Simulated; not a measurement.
# TaS, PBE: a self-consistent calculation at fixed positions

Program: an electronic-structure code (development build), plane waves with its own PAW datasets. The cell is a known structure type with other elements put in, then strained and with its atoms displaced. It was generated, and needn't be a real material.

## Input

Lengths are in Å, energies in eV and positions fractional. Keys for the starting density, mixing and convergence are left out.

```yaml
crystal:
  lattice:
    - [0.048137, 2.663359, 2.637078]
    - [2.723906, 0.031926, 2.653289]
    - [2.711012, 2.666676, 0.04482]
  atoms:
    - { symbol: Ta, position: [0.003904, 0.989007, 0.996456] }
    - { symbol: S, position: [0.525678, 0.478521, 0.507642] }
kpoints:
  mp_grid: { grid: [6, 6, 6], shift: [0.0, 0.0, 0.5] }
magnetization:
  spin_polarized: false
scf:
  occupations: { method: fermi_dirac }
  lower_state_search: "off"
hamiltonian:
  pseudopotentials: { kind: paw }
  xc: pbe
basis:
  ecutwfc: 420
```

## Result

- Free energy: -10834.2248 eV per cell, -5417.1124 eV per atom (its zero depends on the PAW datasets)
- Energy extrapolated to zero smearing: -10834.1851 eV per cell
- Valence electrons: 19
- k-points at the start of the run: 108
- Spin: not polarised

Electrons near each atom are the smooth valence density's integral over a sphere (radii in Å: Ta 1.40, S 1.32). The spheres may overlap, only waves up to 11 Å⁻¹ are summed, and the values aren't ionic charges.

| Atom | Electrons |
|---|---|
| Ta 1 | 11.00 |
| S 2 | 5.54 |

Long-wave Fourier components of the smooth valence density, as its integral over the cell times exp(-iG·r), in electrons:

| h k l | d, Å | Re | Im |
|---|---|---|---|
| 1 1 1 | 3.113 | 4.03 | 0.69 |
| 0 1 0 | 3.064 | 4.00 | 0.08 |
| 0 0 1 | 3.044 | 3.96 | 0.29 |
| 1 0 0 | 3.039 | 3.99 | 0.29 |
| 0 1 1 | 2.693 | 7.72 | 0.70 |
| 1 0 1 | 2.649 | 7.51 | -0.42 |
| 1 1 0 | 2.622 | 7.42 | 0.20 |
| 1 1 2 | 1.901 | 3.73 | 0.20 |
| 1 2 1 | 1.900 | 3.71 | 0.46 |
| 1 -1 0 | 1.876 | 3.56 | -0.45 |
| 2 1 1 | 1.873 | 3.55 | -0.01 |
| 1 0 -1 | 1.857 | 3.49 | -0.20 |
| 0 1 -1 | 1.854 | 3.45 | 0.24 |
| 1 2 2 | 1.635 | 1.95 | 0.36 |

This state isn't known to be the ground state.
